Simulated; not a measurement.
# Pd2InEr, r2SCAN: a self-consistent calculation at fixed positions

Program: an electronic-structure code (development build), plane waves with its own PAW datasets. The cell is a known structure type with other elements put in, at an estimated volume. It was generated, and needn't be a real material.

## Input

Lengths are in Å, energies in eV and positions fractional. Keys for the starting density, mixing and convergence are left out.

```yaml
crystal:
  lattice:
    - [0.0, 3.28859, 3.28859]
    - [3.28859, 0.0, 3.28859]
    - [3.28859, 3.28859, 0.0]
  atoms:
    - { symbol: Pd, position: [0.25, 0.25, 0.25] }
    - { symbol: Pd, position: [0.75, 0.75, 0.75] }
    - { symbol: In, position: [0.0, 0.0, 0.0] }
    - { symbol: Er, position: [0.5, 0.5, 0.5] }
kpoints:
  mp_grid: { grid: [5, 5, 5], shift: [0.0, 0.0, 0.0] }
magnetization:
  spin_polarized: false
scf:
  occupations: { method: fermi_dirac }
  lower_state_search: standard
hamiltonian:
  pseudopotentials: { kind: paw }
  xc: r2scan
basis:
  ecutwfc: 500
```

## Result

- Free energy: -31683.0354 eV per cell, -7920.7588 eV per atom (its zero depends on the PAW datasets)
- Energy extrapolated to zero smearing: -31682.8203 eV per cell
- Valence electrons: 71
- k-points at the start of the run: 63 (the crystal's symmetry wasn't imposed)
- Spin: not polarised

Electrons near each atom are the smooth valence density's integral over a sphere (radii in Å: Pd 1.40, In 1.40, Er 1.40). The spheres may overlap, only waves up to 11 Å⁻¹ are summed, and the values aren't ionic charges.

| Atom | Electrons |
|---|---|
| Pd 1 | 17.43 |
| Pd 2 | 17.43 |
| In 3 | 11.64 |
| Er 4 | 20.18 |

Long-wave Fourier components of the smooth valence density, as its integral over the cell times exp(-iG·r), in electrons:

| h k l | d, Å | Re | Im |
|---|---|---|---|
| 0 0 1 | 3.797 | -7.54 | 0.00 |
| 0 1 0 | 3.797 | -7.54 | 0.00 |
| 1 0 0 | 3.797 | -7.54 | 0.00 |
| 1 1 1 | 3.797 | -7.54 | 0.00 |
| 0 1 1 | 3.289 | -1.50 | 0.00 |
| 1 0 1 | 3.289 | -1.50 | 0.00 |
| 1 1 0 | 3.289 | -1.50 | 0.00 |
| 0 1 -1 | 2.325 | 35.9 | 0.00 |
| 1 0 -1 | 2.325 | 35.9 | 0.00 |
| 1 1 2 | 2.325 | 35.9 | 0.00 |
| 1 -1 0 | 2.325 | 35.9 | 0.00 |
| 1 2 1 | 2.325 | 35.9 | 0.00 |
| 2 1 1 | 2.325 | 35.9 | 0.00 |
| 0 1 2 | 1.983 | -5.46 | 0.00 |

This state isn't known to be the ground state.
